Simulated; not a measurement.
# Al2Sr6H4, r2SCAN: a self-consistent calculation at fixed positions

Program: an electronic-structure code (development build), plane waves with its own PAW datasets. The cell is a known structure type with other elements put in, at an estimated volume. It was generated, and needn't be a real material.

## Input

Lengths are in Å, energies in eV and positions fractional. Keys for the starting density, mixing and convergence are left out.

```yaml
crystal:
  lattice:
    - [4.487726, 5.759675, 0.0]
    - [4.487726, -5.759675, 0.0]
    - [0.0, 0.0, -5.27771]
  atoms:
    - { symbol: Al, position: [0.69275, 0.30725, 0.75] }
    - { symbol: Al, position: [0.30725, 0.69275, 0.25] }
    - { symbol: Sr, position: [0.1099, 0.8901, 0.75] }
    - { symbol: Sr, position: [0.8901, 0.1099, 0.25] }
    - { symbol: Sr, position: [0.591, 0.8142, 0.75] }
    - { symbol: Sr, position: [0.409, 0.1858, 0.25] }
    - { symbol: Sr, position: [0.8142, 0.591, 0.25] }
    - { symbol: Sr, position: [0.1858, 0.409, 0.75] }
    - { symbol: H, position: [0.149, 0.149, 0.0] }
    - { symbol: H, position: [0.851, 0.851, 0.5] }
    - { symbol: H, position: [0.851, 0.851, 0.0] }
    - { symbol: H, position: [0.149, 0.149, 0.5] }
kpoints:
  mp_grid: { grid: [3, 3, 4], shift: [0.0, 0.0, 0.0] }
magnetization:
  spin_polarized: false
scf:
  occupations: { method: fermi_dirac, width: 0.0565 }
  lower_state_search: "off"
hamiltonian:
  pseudopotentials: { kind: paw }
  xc: r2scan
basis:
  ecutwfc: 500
```

## Result

- Free energy: -22478.3300 eV per cell, -1873.1942 eV per atom (its zero depends on the PAW datasets)
- Energy extrapolated to zero smearing: -22478.2683 eV per cell
- Valence electrons: 70
- k-points at the start of the run: 12
- Spin: not polarised

Electrons near each atom are the smooth valence density's integral over a sphere (radii in Å: Al 1.40, Sr 1.40, H 0.66). The spheres may overlap, only waves up to 11 Å⁻¹ are summed, and the values aren't ionic charges.

| Atom | Electrons |
|---|---|
| Al 1 | 1.90 |
| Al 2 | 1.90 |
| Sr 3 | 8.14 |
| Sr 4 | 8.14 |
| Sr 5 | 8.09 |
| Sr 6 | 8.09 |
| Sr 7 | 8.09 |
| Sr 8 | 8.09 |
| H 9 | 0.73 |
| H 10 | 0.73 |
| H 11 | 0.73 |
| H 12 | 0.73 |

Long-wave Fourier components of the smooth valence density, as its integral over the cell times exp(-iG·r), in electrons:

| h k l | d, Å | Re | Im |
|---|---|---|---|
| 0 1 0 | 7.080 | 6.07 | 0.00 |
| 1 0 0 | 7.080 | 6.07 | 0.00 |
| 1 -1 0 | 5.760 | 8.90 | 0.00 |
| 1 1 0 | 4.488 | -6.64 | 0.00 |
| 0 1 1 | 4.231 | -10.3 | 0.00 |
| 0 1 -1 | 4.231 | 10.3 | 0.00 |
| 1 0 1 | 4.231 | 10.3 | 0.00 |
| 1 0 -1 | 4.231 | -10.3 | 0.00 |
| 1 -1 1 | 3.891 | -10.2 | 0.00 |
| 1 -1 -1 | 3.891 | 10.2 | 0.00 |
| 0 2 0 | 3.540 | -3.46 | 0.00 |
| 2 0 0 | 3.540 | -3.46 | 0.00 |
| 1 -2 0 | 3.530 | 1.77 | 0.00 |
| 2 -1 0 | 3.530 | 1.77 | 0.00 |

This state isn't known to be the ground state.
